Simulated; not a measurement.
# Bi2CdBrO4, r2SCAN with spin-orbit coupling: a self-consistent calculation at fixed positions

Program: an electronic-structure code (development build), plane waves with its own PAW datasets. The cell is a known structure type with other elements put in, at an estimated volume. It was generated, and needn't be a real material.

## Input

Lengths are in Å, energies in eV and positions fractional. Keys for the starting density, mixing and convergence are left out.

```yaml
crystal:
  lattice:
    - [3.844635, 0.0, 0.0]
    - [0.0, 3.844635, 0.0]
    - [0.0, 0.0, 9.01329]
  atoms:
    - { symbol: Bi, position: [0.5, 0.5, 0.7234] }
    - { symbol: Bi, position: [0.5, 0.5, 0.2766] }
    - { symbol: Cd, position: [0.0, 0.0, 0.0] }
    - { symbol: Br, position: [0.0, 0.0, 0.5] }
    - { symbol: O, position: [0.5, 0.0, 0.84] }
    - { symbol: O, position: [0.0, 0.5, 0.84] }
    - { symbol: O, position: [0.5, 0.0, 0.16] }
    - { symbol: O, position: [0.0, 0.5, 0.16] }
kpoints:
  mp_grid: { grid: [5, 5, 2], shift: [0.5, 0.5, 0.0] }
magnetization:
  noncollinear: true
  spin_orbit: true
scf:
  occupations: { method: fermi_dirac }
hamiltonian:
  pseudopotentials: { kind: paw_fr }
  xc: r2scan
total_charge: -1
basis:
  ecutwfc: 500
```

## Result

- Free energy: -38067.2455 eV per cell, -4758.4057 eV per atom (its zero depends on the PAW datasets)
- Energy extrapolated to zero smearing: -38067.2455 eV per cell
- Valence electrons: 82
- k-points at the start of the run: 12
- Spin: spinor wavefunctions, with every site's spin moment under 0.01 μB

Electrons near each atom are the smooth valence density's integral over a sphere (radii in Å: Bi 1.40, Cd 1.40, Br 1.40, O 0.95). The spheres may overlap, only waves up to 11 Å⁻¹ are summed, and the values aren't ionic charges.

| Atom | Electrons |
|---|---|
| Bi 1 | 12.92 |
| Bi 2 | 12.92 |
| Cd 3 | 18.64 |
| Br 4 | 6.21 |
| O 5 | 5.72 |
| O 6 | 5.72 |
| O 7 | 5.72 |
| O 8 | 5.72 |

Long-wave Fourier components of the smooth valence density, as its integral over the cell times exp(-iG·r), in electrons:

| h k l | d, Å | Re | Im |
|---|---|---|---|
| 0 0 1 | 9.013 | 20.6 | 0.00 |
| 0 0 2 | 4.507 | -8.34 | 0.00 |
| 0 1 0 | 3.845 | 0.19 | 0.00 |
| 1 0 0 | 3.845 | 0.19 | 0.00 |
| 0 1 1 | 3.536 | 14.3 | 0.00 |
| 0 1 -1 | 3.536 | 14.3 | 0.00 |
| 1 0 1 | 3.536 | 14.3 | 0.00 |
| 1 0 -1 | 3.536 | 14.3 | 0.00 |
| 0 0 3 | 3.004 | 0.27 | 0.00 |
| 0 1 2 | 2.925 | 30.4 | 0.00 |
| 0 1 -2 | 2.925 | 30.4 | 0.00 |
| 1 0 2 | 2.925 | 30.4 | 0.00 |
| 1 0 -2 | 2.925 | 30.4 | 0.00 |
| 1 1 0 | 2.719 | 12.1 | 0.00 |

This state isn't known to be the ground state.
